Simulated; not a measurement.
# O3AlLa, PBE: a self-consistent calculation at fixed positions

Program: an electronic-structure code (development build), plane waves with its own PAW datasets. The cell is strained, with displaced atoms. It was generated, and needn't be a real material.

## Input

Lengths are in Å, energies in eV and positions fractional. Keys for the starting density, mixing and convergence are left out.

```yaml
crystal:
  lattice:
    - [3.778314, -0.11288, -0.013862]
    - [-0.11288, 3.782453, -0.096335]
    - [-0.013862, -0.096335, 3.682799]
  atoms:
    - { symbol: O, position: [0.502615, 0.002466, 0.962805] }
    - { symbol: O, position: [0.9885, 0.51196, 0.996599] }
    - { symbol: O, position: [0.991374, 0.007577, 0.483798] }
    - { symbol: Al, position: [0.003725, 0.010117, 0.006768] }
    - { symbol: La, position: [0.500533, 0.476724, 0.507969] }
kpoints:
  mp_grid: { grid: [5, 5, 5], shift: [0.5, 0.0, 0.5] }
magnetization:
  spin_polarized: false
scf:
  occupations: { method: fermi_dirac }
  lower_state_search: "off"
hamiltonian:
  pseudopotentials: { kind: paw }
  xc: pbe
basis:
  ecutwfc: 420
```

## Result

- Free energy: -8498.3814 eV per cell, -1699.6763 eV per atom (its zero depends on the PAW datasets)
- Energy extrapolated to zero smearing: -8498.3814 eV per cell
- Valence electrons: 32
- k-points at the start of the run: 63
- Spin: not polarised

Electrons near each atom are the smooth valence density's integral over a sphere (radii in Å: O 0.95, Al 1.40, La 1.40). The spheres may overlap, only waves up to 11 Å⁻¹ are summed, and the values aren't ionic charges.

| Atom | Electrons |
|---|---|
| O 1 | 5.83 |
| O 2 | 5.82 |
| O 3 | 5.86 |
| Al 4 | 4.36 |
| La 5 | 8.25 |

Long-wave Fourier components of the smooth valence density, as the integral over the cell of the density times exp(-iG·r), in electrons:

| h k l | d, Å | Re | Im |
|---|---|---|---|
| 0 1 0 | 3.773 | 0.56 | -0.83 |
| 1 0 0 | 3.773 | 0.48 | 0.73 |
| 0 0 1 | 3.679 | 0.42 | 0.99 |
| 1 -1 0 | 2.752 | -0.55 | -0.70 |
| 0 1 -1 | 2.705 | -0.76 | 0.67 |
| 1 0 -1 | 2.647 | -0.61 | 1.62 |
| 1 0 1 | 2.621 | -0.66 | -1.36 |
| 1 1 0 | 2.592 | -0.85 | 0.58 |
| 0 1 1 | 2.568 | -0.98 | 1.13 |
| 1 -1 1 | 2.237 | -12.5 | -1.75 |
| 1 -1 -1 | 2.172 | -12.1 | 0.57 |
| 1 1 -1 | 2.162 | -12.0 | 0.97 |
| 1 1 1 | 2.078 | -11.3 | -1.22 |
| 0 2 0 | 1.887 | 9.32 | -0.46 |

This state isn't known to be the ground state.
